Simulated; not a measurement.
# S6PdTa2, PBE: a self-consistent calculation at fixed positions

Program: an electronic-structure code (development build), plane waves with its own PAW datasets. The cell is a slab in vacuum. It was generated, and needn't be a real material.

## Input

Lengths are in Å, energies in eV and positions fractional. Keys for the starting density, mixing and convergence are left out.

```yaml
crystal:
  lattice:
    - [3.271777, 0.0, 0.0]
    - [-1.615457, -5.913993, 0.0]
    - [0.0, 0.0, 24.43048789]
  atoms:
    - { symbol: S, position: [0.846996, 0.31377, 0.45584095] }
    - { symbol: S, position: [0.702977, 0.992144, 0.63087896] }
    - { symbol: Pd, position: [0.775661, 0.15497, 0.54392302] }
    - { symbol: S, position: [0.929118, 0.490177, 0.59008193] }
    - { symbol: S, position: [0.599136, 0.800028, 0.49807123] }
    - { symbol: Ta, position: [0.348165, 0.294594, 0.65207408] }
    - { symbol: Ta, position: [0.198135, 0.008701, 0.44016056] }
    - { symbol: S, position: [0.610072, 0.824515, 0.37532893] }
    - { symbol: S, position: [0.292664, 0.250285, 0.34792592] }
kpoints:
  mp_grid: { grid: [6, 3, 1], shift: [0.5, 0.0, 0.0] }
magnetization:
  spin_polarized: true
scf:
  occupations: { method: fermi_dirac, width: 0.0258 }
hamiltonian:
  pseudopotentials: { kind: paw }
  xc: pbe
efield:
  axis: 3
  dipole_correction: true
basis:
  ecutwfc: 420
```

## Result

- Free energy: -32251.9598 eV per cell, -3583.5511 eV per atom (its zero depends on the PAW datasets)
- Energy extrapolated to zero smearing: -32251.9545 eV per cell
- Valence electrons: 80
- k-points at the start of the run: 9
- Spin: collinear
- Total spin moment of the cell: about 1.0 μB

Electrons near each atom are the smooth valence density's integral over a sphere (radii in Å: S 1.32, Pd 1.40, Ta 1.40). The spheres may overlap, only waves up to 11 Å⁻¹ are summed, and the values aren't ionic charges. The spin moments are the program's own, from other spheres that don't overlap.

| Atom | Electrons | Spin moment, μB |
|---|---|---|
| S 1 | 5.43 | 0.01 |
| S 2 | 5.44 | -0.01 |
| Pd 3 | 17.56 | 0.01 |
| S 4 | 5.43 | -0.01 |
| S 5 | 5.41 | 0.01 |
| Ta 6 | 11.06 | 0.43 |
| Ta 7 | 11.26 | 0.01 |
| S 8 | 5.17 | -0.03 |
| S 9 | 4.89 | -0.02 |

Long-wave Fourier components of the smooth valence density, as its integral over the cell times exp(-iG·r), in electrons:

| h k l | d, Å | Re | Im |
|---|---|---|---|
| 0 0 1 | 24.430 | -64.8 | 7.40 |
| 0 0 2 | 12.215 | 30.4 | -9.01 |
| 0 0 3 | 8.143 | -0.39 | 4.42 |
| 0 0 4 | 6.108 | -10.0 | 1.56 |
| 0 1 0 | 5.914 | 18.4 | -24.2 |
| 0 1 1 | 5.748 | -7.55 | 14.5 |
| 0 1 -1 | 5.748 | -26.5 | 22.2 |
| 0 1 2 | 5.323 | 0.11 | -0.27 |
| 0 1 -2 | 5.323 | 26.4 | -11.6 |
| 0 0 5 | 4.886 | 3.92 | -3.65 |
| 0 1 3 | 4.785 | 1.81 | -7.90 |
| 0 1 -3 | 4.785 | -18.3 | 1.97 |
| 0 1 4 | 4.249 | -0.82 | 5.58 |
| 0 1 -4 | 4.249 | 7.82 | 0.47 |

This state isn't known to be the ground state.
